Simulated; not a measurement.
# Co2Be4, a composed functional: a self-consistent calculation at fixed positions

Program: an electronic-structure code (development build), plane waves with its own PAW datasets. The cell is a known structure type with other elements put in, at an estimated volume. It was generated, and needn't be a real material.

## Input

Lengths are in Å, energies in eV and positions fractional. Keys for the starting density, mixing and convergence are left out.

```yaml
crystal:
  lattice:
    - [0.0, 3.874304, 3.874304]
    - [3.874304, 0.0, 3.874304]
    - [3.874304, 3.874304, 0.0]
  atoms:
    - { symbol: Co, position: [0.0, 0.0, 0.0] }
    - { symbol: Co, position: [0.25, 0.25, 0.25] }
    - { symbol: Be, position: [0.625, 0.625, 0.625] }
    - { symbol: Be, position: [0.125, 0.625, 0.625] }
    - { symbol: Be, position: [0.625, 0.625, 0.125] }
    - { symbol: Be, position: [0.625, 0.125, 0.625] }
kpoints:
  mp_grid: { grid: [2, 2, 2], shift: [0, 0, 0] }
magnetization:
  spin_polarized: false
scf:
  occupations: { method: fermi_dirac }
hamiltonian:
  pseudopotentials: { kind: paw }
  xc:
    exchange: pbe
    correlation: pbe
    exx: { coeff: 0.413, omega: 0.25 }
basis:
  ecutwfc: 420
```

## Result

The hybrid ran on the mesh above. Its free energy and density were then corrected to a 4×4×4 mesh, by adding the change that a PBE run showed between the two meshes.

- Free energy: -10603.3591 eV per cell, -1767.2265 eV per atom (its zero depends on the PAW datasets)
- Valence electrons: 42
- k-points at the start of the run: 3
- Spin: not polarised

Electrons near each atom are the smooth valence density's integral over a sphere (radii in Å: Co 1.39, Be 1.31). The spheres may overlap, only waves up to 11 Å⁻¹ are summed, and the values aren't ionic charges.

| Atom | Electrons |
|---|---|
| Co 1 | 15.94 |
| Co 2 | 15.94 |
| Be 3 | 1.16 |
| Be 4 | 1.16 |
| Be 5 | 1.16 |
| Be 6 | 1.16 |

Long-wave Fourier components of the smooth valence density, as its integral over the cell times exp(-iG·r), in electrons:

| h k l | d, Å | Re | Im |
|---|---|---|---|
| 0 0 1 | 4.474 | 13.3 | -13.3 |
| 0 1 0 | 4.474 | 13.3 | -13.3 |
| 1 0 0 | 4.474 | 13.3 | -13.3 |
| 1 1 1 | 4.474 | 13.3 | 13.3 |
| 1 2 1 | 2.740 | 24.1 | 0.00 |
| 2 1 1 | 2.740 | 24.1 | 0.00 |
| 0 1 -1 | 2.740 | 24.1 | 0.00 |
| 1 0 -1 | 2.740 | 24.1 | 0.00 |
| 1 1 2 | 2.740 | 24.1 | 0.00 |
| 1 -1 0 | 2.740 | 24.1 | 0.00 |
| 0 1 2 | 2.336 | 10.9 | 10.9 |
| 0 2 1 | 2.336 | 10.9 | 10.9 |
| 1 0 2 | 2.336 | 10.9 | 10.9 |
| 1 1 -1 | 2.336 | 10.9 | -10.9 |

A later search on this cell and these settings reached a state 740 meV per atom lower, so the state above isn't the ground state.
